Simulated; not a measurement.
# KF6Nb, a composed functional: a self-consistent calculation at fixed positions

Program: an electronic-structure code (development build), plane waves with its own PAW datasets. The cell is a known structure type with other elements put in, at an estimated volume. It was generated, and needn't be a real material.

## Input

Lengths are in Å, energies in eV and positions fractional. Keys for the starting density, mixing and convergence are left out.

```yaml
crystal:
  lattice:
    - [3.841161, 2.217697, 2.65714]
    - [-3.841161, 2.217697, 2.65714]
    - [0.0, -4.435394, 2.65714]
  atoms:
    - { symbol: K, position: [0.0, 0.0, 0.0] }
    - { symbol: F, position: [0.208, 0.5809, 0.3068] }
    - { symbol: F, position: [0.3068, 0.208, 0.5809] }
    - { symbol: F, position: [0.5809, 0.3068, 0.208] }
    - { symbol: F, position: [0.792, 0.4191, 0.6932] }
    - { symbol: F, position: [0.6932, 0.792, 0.4191] }
    - { symbol: F, position: [0.4191, 0.6932, 0.792] }
    - { symbol: Nb, position: [0.5, 0.5, 0.5] }
kpoints:
  mp_grid: { grid: [4, 4, 4], shift: [0.0, 0.0, 0.0] }
magnetization:
  spin_polarized: false
scf:
  occupations: { method: gaussian, width: 0.0543 }
  lower_state_search: "off"
hamiltonian:
  pseudopotentials: { kind: paw }
  xc: { exchange: { rpw86: 0.13, rpbe: 0.87 }, correlation: pbesol }
basis:
  ecutwfc: 420
```

## Result

- Free energy: -11001.8007 eV per cell, -1375.2251 eV per atom (its zero depends on the PAW datasets)
- Energy extrapolated to zero smearing: -11001.8007 eV per cell
- Valence electrons: 64
- k-points at the start of the run: 14
- Spin: not polarised

Electrons near each atom are the smooth valence density's integral over a sphere (radii in Å: K 1.40, F 0.96, Nb 1.40). The spheres may overlap, only waves up to 11 Å⁻¹ are summed, and the values aren't ionic charges.

| Atom | Electrons |
|---|---|
| K 1 | 7.77 |
| F 2 | 6.79 |
| F 3 | 6.79 |
| F 4 | 6.79 |
| F 5 | 6.79 |
| F 6 | 6.79 |
| F 7 | 6.79 |
| Nb 8 | 13.30 |

Long-wave Fourier components of the smooth valence density, as the integral over the cell of the density times exp(-iG·r), in electrons:

| h k l | d, Å | Re | Im |
|---|---|---|---|
| 0 0 1 | 5.108 | -15.2 | 0.00 |
| 0 1 0 | 5.108 | -15.2 | 0.00 |
| 1 0 0 | 5.108 | -15.2 | 0.00 |
| 0 1 -1 | 3.841 | 13.7 | 0.00 |
| 1 0 -1 | 3.841 | 13.7 | 0.00 |
| 1 -1 0 | 3.841 | 13.7 | 0.00 |
| 0 1 1 | 3.419 | 13.1 | 0.00 |
| 1 0 1 | 3.419 | 13.1 | 0.00 |
| 1 1 0 | 3.419 | 13.1 | 0.00 |
| 1 1 -1 | 3.070 | -7.22 | 0.00 |
| 1 -1 1 | 3.070 | -7.22 | 0.00 |
| 1 -1 -1 | 3.070 | -7.22 | 0.00 |
| 1 1 1 | 2.657 | 24.0 | 0.00 |
| 0 0 2 | 2.554 | -1.08 | 0.00 |

This state isn't known to be the ground state.
